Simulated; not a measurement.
# Co3F9, a composed functional: a self-consistent calculation at fixed positions

Program: an electronic-structure code (development build), plane waves with its own PAW datasets. The cell matches entry 1010416 of the Crystallography Open Database, at 1.028 times its volume per atom.

## Input

Lengths are in Å, energies in eV and positions fractional. Keys for the starting density, mixing and convergence are left out.

```yaml
crystal:
  lattice:
    - [5.10606, 0.0, 0.0]
    - [-2.55303, 4.421979, 0.0]
    - [0.0, 0.0, 6.690352]
  atoms:
    - { symbol: Co, position: [0.0, 0.0, 0.0], spin: 3.0 }
    - { symbol: Co, position: [0.3333, 0.6667, 0.667], spin: 3.0 }
    - { symbol: Co, position: [0.6667, 0.3333, 0.333], spin: 3.0 }
    - { symbol: F, position: [0.667, 0.667, 0.5] }
    - { symbol: F, position: [0.333, 0.0, 0.5] }
    - { symbol: F, position: [0.0, 0.333, 0.5] }
    - { symbol: F, position: [0.167, 0.833, 0.167] }
    - { symbol: F, position: [0.167, 0.334, 0.167] }
    - { symbol: F, position: [0.666, 0.833, 0.167] }
    - { symbol: F, position: [0.833, 0.167, 0.833] }
    - { symbol: F, position: [0.334, 0.167, 0.833] }
    - { symbol: F, position: [0.833, 0.666, 0.833] }
kpoints:
  mp_grid: { grid: [4, 4, 3], shift: [0.0, 0.0, 0.0] }
magnetization:
  spin_polarized: true
scf:
  occupations: { method: fermi_dirac }
hamiltonian:
  pseudopotentials: { kind: paw }
  xc:
    exchange: { pbe: { weight: 1.0, kappa: 0.545, mu: 0.1193 } }
    correlation: pbesol
basis:
  ecutwfc: 420
```

## Result

- Free energy: -22453.3902 eV per cell, -1871.1159 eV per atom (its zero depends on the PAW datasets)
- Energy extrapolated to zero smearing: -22453.1667 eV per cell
- Valence electrons: 114
- k-points at the start of the run: 17
- Spin: collinear
- Total spin moment of the cell: about 8.0 μB

Electrons near each atom are the smooth valence density's integral over a sphere (radii in Å: Co 1.39, F 0.96). The spheres may overlap, only waves up to 11 Å⁻¹ are summed, and the values aren't ionic charges. The spin moments are the program's own, from other spheres that don't overlap.

| Atom | Electrons | Spin moment, μB |
|---|---|---|
| Co 1 | 18.01 | 0.91 |
| Co 2 | 15.78 | 2.68 |
| Co 3 | 15.78 | 2.68 |
| F 4 | 6.60 | 0.26 |
| F 5 | 6.60 | 0.26 |
| F 6 | 6.60 | 0.26 |
| F 7 | 6.59 | 0.07 |
| F 8 | 6.59 | 0.07 |
| F 9 | 6.59 | 0.07 |
| F 10 | 6.59 | 0.07 |
| F 11 | 6.59 | 0.07 |
| F 12 | 6.59 | 0.07 |

Long-wave Fourier components of the smooth valence density, as the integral over the cell of the density times exp(-iG·r), in electrons:

| h k l | d, Å | Re | Im |
|---|---|---|---|
| 0 1 0 | 4.422 | 6.31 | 0.00 |
| 1 0 0 | 4.422 | 6.31 | 0.00 |
| 1 -1 0 | 4.422 | 6.29 | 0.00 |
| 0 1 1 | 3.689 | 11.9 | 0.00 |
| 0 1 -1 | 3.689 | 34.0 | 0.00 |
| 1 0 1 | 3.689 | 34.0 | 0.00 |
| 1 0 -1 | 3.689 | 11.9 | 0.00 |
| 1 -1 1 | 3.689 | 11.9 | 0.00 |
| 1 -1 -1 | 3.689 | 34.0 | 0.00 |
| 0 0 2 | 3.345 | 0.05 | 0.00 |
| 0 1 2 | 2.668 | 39.8 | 0.00 |
| 0 1 -2 | 2.668 | -10.3 | 0.00 |
| 1 0 2 | 2.668 | -10.3 | 0.00 |
| 1 0 -2 | 2.668 | 39.8 | 0.00 |

This state isn't known to be the ground state.
